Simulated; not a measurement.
# Rh4As4, PBE: a self-consistent calculation at fixed positions

Program: an electronic-structure code (development build), plane waves with its own PAW datasets. The cell is disordered. It was generated, and needn't be a real material.

## Input

Lengths are in Å, energies in eV and positions fractional. Keys for the starting density, mixing and convergence are left out.

```yaml
crystal:
  lattice:
    - [4.755686, -0.127824, 0.165878]
    - [-0.334939, 4.972308, -0.789829]
    - [0.016263, -0.15909, 5.900284]
  atoms:
    - { symbol: Rh, position: [0.819551, 0.331546, 0.222113] }
    - { symbol: Rh, position: [0.501217, 0.069265, 0.522185] }
    - { symbol: Rh, position: [0.323994, 0.543762, 0.361318] }
    - { symbol: Rh, position: [0.988898, 0.142858, 0.774209] }
    - { symbol: As, position: [0.476606, 0.381191, 0.914602] }
    - { symbol: As, position: [0.127726, 0.695763, 0.888184] }
    - { symbol: As, position: [0.568019, 0.85794, 0.087908] }
    - { symbol: As, position: [0.732605, 0.662076, 0.63841] }
kpoints:
  mp_grid: { grid: [4, 4, 3], shift: [0.0, 0.0, 0.0] }
magnetization:
  spin_polarized: false
scf:
  occupations: { method: fermi_dirac }
  lower_state_search: "off"
hamiltonian:
  pseudopotentials: { kind: paw }
  xc: pbe
basis:
  ecutwfc: 420
```

## Result

- Free energy: -45032.7098 eV per cell, -5629.0887 eV per atom (its zero depends on the PAW datasets)
- Energy extrapolated to zero smearing: -45032.5599 eV per cell
- Valence electrons: 128
- k-points at the start of the run: 26
- Spin: not polarised

Electrons near each atom are the smooth valence density's integral over a sphere (radii in Å: Rh 1.40, As 1.40). The spheres may overlap, only waves up to 11 Å⁻¹ are summed, and the values aren't ionic charges.

| Atom | Electrons |
|---|---|
| Rh 1 | 16.20 |
| Rh 2 | 16.21 |
| Rh 3 | 16.20 |
| Rh 4 | 16.21 |
| As 5 | 14.40 |
| As 6 | 14.22 |
| As 7 | 14.23 |
| As 8 | 14.25 |

Long-wave Fourier components of the smooth valence density, as the integral over the cell of the density times exp(-iG·r), in electrons:

| h k l | d, Å | Re | Im |
|---|---|---|---|
| 0 0 1 | 5.801 | 4.64 | 9.14 |
| 0 1 0 | 4.939 | -11.0 | -1.65 |
| 1 0 0 | 4.736 | -16.7 | 8.00 |
| 0 1 -1 | 4.148 | -0.17 | -7.58 |
| 1 0 1 | 3.707 | 8.85 | 11.7 |
| 1 0 -1 | 3.632 | 5.38 | -15.0 |
| 1 -1 0 | 3.589 | -7.61 | 11.1 |
| 0 1 1 | 3.465 | -6.70 | 11.4 |
| 1 -1 1 | 3.275 | 13.4 | 23.3 |
| 1 1 0 | 3.270 | 5.44 | 2.02 |
| 1 1 -1 | 2.986 | 16.1 | 2.48 |
| 0 0 2 | 2.901 | -2.45 | 6.81 |
| 1 -1 -1 | 2.869 | -13.1 | -17.6 |
| 1 1 1 | 2.729 | 9.70 | 0.46 |

This state isn't known to be the ground state.
